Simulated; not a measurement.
# Sn2Sb2O4Cl2, PBE: a self-consistent calculation at fixed positions

Program: an electronic-structure code (development build), plane waves with its own PAW datasets. The cell is a known structure type with other elements put in, then strained and with its atoms displaced. It was generated, and needn't be a real material.

## Input

Lengths are in Å, energies in eV and positions fractional. Keys for the starting density, mixing and convergence are left out.

```yaml
crystal:
  lattice:
    - [5.271637, -0.129611, 0.038497]
    - [2.777447, -6.080958, 0.02181]
    - [-0.037432, 0.002279, -5.172509]
  atoms:
    - { symbol: Sn, position: [0.394144, 0.249329, 0.743748] }
    - { symbol: Sn, position: [0.614261, 0.774288, 0.259678] }
    - { symbol: Sb, position: [0.068467, 0.851488, 0.757822] }
    - { symbol: Sb, position: [0.93955, 0.16589, 0.229553] }
    - { symbol: O, position: [0.225747, 0.002392, 0.992112] }
    - { symbol: O, position: [0.785718, 0.993337, 0.472199] }
    - { symbol: O, position: [0.77397, 0.998137, 0.986755] }
    - { symbol: O, position: [0.200268, 0.989562, 0.505643] }
    - { symbol: Cl, position: [0.747034, 0.505311, 0.7415] }
    - { symbol: Cl, position: [0.211073, 0.49336, 0.227548] }
kpoints:
  mp_grid: { grid: [4, 3, 4], shift: [0.5, 0.5, 0.0] }
magnetization:
  spin_polarized: false
scf:
  occupations: { method: fermi_dirac }
  lower_state_search: "off"
hamiltonian:
  pseudopotentials: { kind: paw }
  xc: pbe
basis:
  ecutwfc: 420
```

## Result

- Free energy: -29445.3641 eV per cell, -2944.5364 eV per atom (its zero depends on the PAW datasets)
- Energy extrapolated to zero smearing: -29445.3641 eV per cell
- Valence electrons: 96
- k-points at the start of the run: 24
- Spin: not polarised

Electrons near each atom are the smooth valence density's integral over a sphere (radii in Å: Sn 1.40, Sb 1.40, O 0.95, Cl 1.28). The spheres may overlap, only waves up to 11 Å⁻¹ are summed, and the values aren't ionic charges.

| Atom | Electrons |
|---|---|
| Sn 1 | 12.00 |
| Sn 2 | 12.07 |
| Sb 3 | 14.03 |
| Sb 4 | 13.66 |
| O 5 | 5.88 |
| O 6 | 5.78 |
| O 7 | 5.86 |
| O 8 | 5.87 |
| Cl 9 | 6.22 |
| Cl 10 | 6.23 |

Long-wave Fourier components of the smooth valence density, as its integral over the cell times exp(-iG·r), in electrons:

| h k l | d, Å | Re | Im |
|---|---|---|---|
| 0 1 0 | 6.011 | 26.1 | -0.30 |
| 0 0 1 | 5.172 | 1.52 | 0.12 |
| 1 1 0 | 4.912 | 7.33 | 0.04 |
| 1 0 0 | 4.741 | 10.4 | 0.19 |
| 0 1 -1 | 3.921 | -0.99 | -1.02 |
| 0 1 1 | 3.920 | 2.00 | -2.02 |
| 1 1 -1 | 3.586 | 15.5 | -3.27 |
| 1 1 1 | 3.538 | -14.3 | 3.46 |
| 1 0 -1 | 3.518 | -10.7 | 0.82 |
| 1 0 1 | 3.473 | 13.4 | -2.22 |
| 1 2 0 | 3.266 | 16.4 | -1.30 |
| 1 -1 0 | 3.118 | 15.9 | 0.47 |
| 0 2 0 | 3.005 | 2.12 | 4.11 |
| 1 2 -1 | 2.773 | 31.0 | -4.60 |

This state isn't known to be the ground state.
